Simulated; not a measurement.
# Mo4Li4S8, r2SCAN: a self-consistent calculation at fixed positions

Program: an electronic-structure code (development build), plane waves with its own PAW datasets. The cell is strained, with displaced atoms. It was generated, and needn't be a real material.

## Input

Lengths are in Å, energies in eV and positions fractional. Keys for the starting density, mixing and convergence are left out.

```yaml
crystal:
  lattice:
    - [3.674114, 5.843452, -0.087227]
    - [-3.184815, 5.886077, -0.137103]
    - [0.143216, 0.119942, 6.200335]
  atoms:
    - { symbol: Mo, position: [0.502833, 0.212072, 0.541107] }
    - { symbol: Mo, position: [0.489402, 0.749071, 0.469557] }
    - { symbol: Li, position: [0.99845, 0.708145, 0.014172] }
    - { symbol: Li, position: [0.950627, 0.313011, 0.963397] }
    - { symbol: Mo, position: [0.940086, 0.808078, 0.484245] }
    - { symbol: Mo, position: [0.085519, 0.17337, 0.505116] }
    - { symbol: S, position: [0.087008, 0.45559, 0.751529] }
    - { symbol: S, position: [0.89384, 0.591036, 0.230617] }
    - { symbol: S, position: [0.655834, 0.918282, 0.806997] }
    - { symbol: S, position: [0.332578, 0.102806, 0.201978] }
    - { symbol: S, position: [0.144025, 0.878012, 0.778659] }
    - { symbol: S, position: [0.879146, 0.098556, 0.23318] }
    - { symbol: S, position: [0.728458, 0.349432, 0.759994] }
    - { symbol: S, position: [0.333326, 0.587087, 0.285035] }
    - { symbol: Li, position: [0.530663, 0.201216, 0.025582] }
    - { symbol: Li, position: [0.430851, 0.824126, 0.011703] }
kpoints:
  mp_grid: { grid: [3, 3, 3], shift: [0.0, 0.0, 0.0] }
magnetization:
  spin_polarized: false
scf:
  occupations: { method: fermi_dirac }
  lower_state_search: "off"
hamiltonian:
  pseudopotentials: { kind: paw }
  xc: r2scan
basis:
  ecutwfc: 500
```

## Result

- Free energy: -27946.2812 eV per cell, -1746.6426 eV per atom (its zero depends on the PAW datasets)
- Energy extrapolated to zero smearing: -27946.2170 eV per cell
- Valence electrons: 116
- k-points at the start of the run: 14
- Spin: not polarised

Electrons near each atom are the smooth valence density's integral over a sphere (radii in Å: Mo 1.40, Li 1.40, S 1.32). The spheres may overlap, only waves up to 11 Å⁻¹ are summed, and the values aren't ionic charges.

| Atom | Electrons |
|---|---|
| Mo 1 | 12.40 |
| Mo 2 | 12.49 |
| Li 3 | 3.92 |
| Li 4 | 3.90 |
| Mo 5 | 12.71 |
| Mo 6 | 12.66 |
| S 7 | 5.51 |
| S 8 | 5.60 |
| S 9 | 5.51 |
| S 10 | 5.56 |
| S 11 | 5.43 |
| S 12 | 5.49 |
| S 13 | 5.44 |
| S 14 | 5.58 |
| Li 15 | 3.42 |
| Li 16 | 3.42 |

Long-wave Fourier components of the smooth valence density, as the integral over the cell of the density times exp(-iG·r), in electrons:

| h k l | d, Å | Re | Im |
|---|---|---|---|
| 0 0 1 | 6.200 | -32.3 | -0.20 |
| 1 0 0 | 6.010 | 4.05 | -1.57 |
| 1 1 0 | 5.867 | -3.98 | 0.78 |
| 0 1 0 | 5.828 | 12.4 | 0.74 |
| 1 0 1 | 4.374 | -1.22 | 3.94 |
| 0 1 -1 | 4.302 | -12.9 | -1.40 |
| 1 1 1 | 4.262 | -3.29 | -0.45 |
| 1 1 -1 | 4.261 | 0.67 | 0.18 |
| 1 0 -1 | 4.259 | 5.15 | 2.84 |
| 0 1 1 | 4.193 | -1.65 | -0.66 |
| 2 1 0 | 3.450 | -7.88 | 0.49 |
| 1 -1 0 | 3.426 | 0.83 | -2.27 |
| 1 2 0 | 3.346 | -0.49 | 1.98 |
| 0 0 2 | 3.100 | 16.5 | 1.39 |

This state isn't known to be the ground state.
